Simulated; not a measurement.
# ZnCs2Te4O2, PBE: a self-consistent calculation at fixed positions

Program: an electronic-structure code (development build), plane waves with its own PAW datasets. The cell is disordered. It was generated, and needn't be a real material.

## Input

Lengths are in Å, energies in eV and positions fractional. Keys for the starting density, mixing and convergence are left out.

```yaml
crystal:
  lattice:
    - [6.032556, -0.539637, -0.120921]
    - [-0.304385, 7.269688, 0.787592]
    - [-1.037849, 0.6859, 7.356906]
  atoms:
    - { symbol: Zn, position: [0.473595, 0.721186, 0.836094] }
    - { symbol: Cs, position: [0.904993, 0.920215, 0.395852] }
    - { symbol: Cs, position: [0.330884, 0.462262, 0.405101] }
    - { symbol: Te, position: [0.34498, 0.928755, 0.094101] }
    - { symbol: Te, position: [0.282323, 0.327477, 0.908118] }
    - { symbol: Te, position: [0.914058, 0.57501, 0.89528] }
    - { symbol: Te, position: [0.878428, 0.99152, 0.8758] }
    - { symbol: O, position: [0.402075, 0.086458, 0.72456] }
    - { symbol: O, position: [0.623407, 0.280699, 0.165825] }
kpoints:
  mp_grid: { grid: [3, 3, 3], shift: [0.5, 0.5, 0.0] }
magnetization:
  spin_polarized: false
scf:
  occupations: { method: cold, width: 0.0355 }
  lower_state_search: "off"
hamiltonian:
  pseudopotentials: { kind: paw }
  xc: pbe
basis:
  ecutwfc: 420
```

## Result

- Free energy: -43710.7016 eV per cell, -4856.7446 eV per atom (its zero depends on the PAW datasets)
- Energy extrapolated to zero smearing: -43710.7007 eV per cell
- Valence electrons: 106
- k-points at the start of the run: 14
- Spin: not polarised

Electrons near each atom are the smooth valence density's integral over a sphere (radii in Å: Zn 1.40, Cs 1.40, Te 1.40, O 0.95). The spheres may overlap, only waves up to 11 Å⁻¹ are summed, and the values aren't ionic charges.

| Atom | Electrons |
|---|---|
| Zn 1 | 10.92 |
| Cs 2 | 6.69 |
| Cs 3 | 6.68 |
| Te 4 | 13.96 |
| Te 5 | 13.85 |
| Te 6 | 13.95 |
| Te 7 | 13.93 |
| O 8 | 5.32 |
| O 9 | 5.31 |

Long-wave Fourier components of the smooth valence density, as its integral over the cell times exp(-iG·r), in electrons:

| h k l | d, Å | Re | Im |
|---|---|---|---|
| 0 0 1 | 7.230 | 41.6 | 20.5 |
| 0 1 0 | 7.129 | 9.03 | 4.71 |
| 1 0 0 | 5.942 | -5.98 | -11.2 |
| 0 1 1 | 5.624 | -1.28 | -1.68 |
| 1 0 -1 | 4.953 | 1.54 | -9.31 |
| 1 -1 0 | 4.812 | 8.22 | -0.25 |
| 0 1 -1 | 4.662 | 7.20 | 5.73 |
| 1 -1 -1 | 4.544 | 3.85 | -15.0 |
| 1 1 0 | 4.352 | -8.56 | 6.62 |
| 1 0 1 | 4.298 | -2.56 | 0.18 |
| 1 1 1 | 3.742 | -9.87 | -20.5 |
| 1 1 -1 | 3.716 | -9.55 | 5.21 |
| 1 -1 1 | 3.622 | -13.5 | 6.25 |
| 0 0 2 | 3.615 | 2.18 | 30.7 |

This state isn't known to be the ground state.
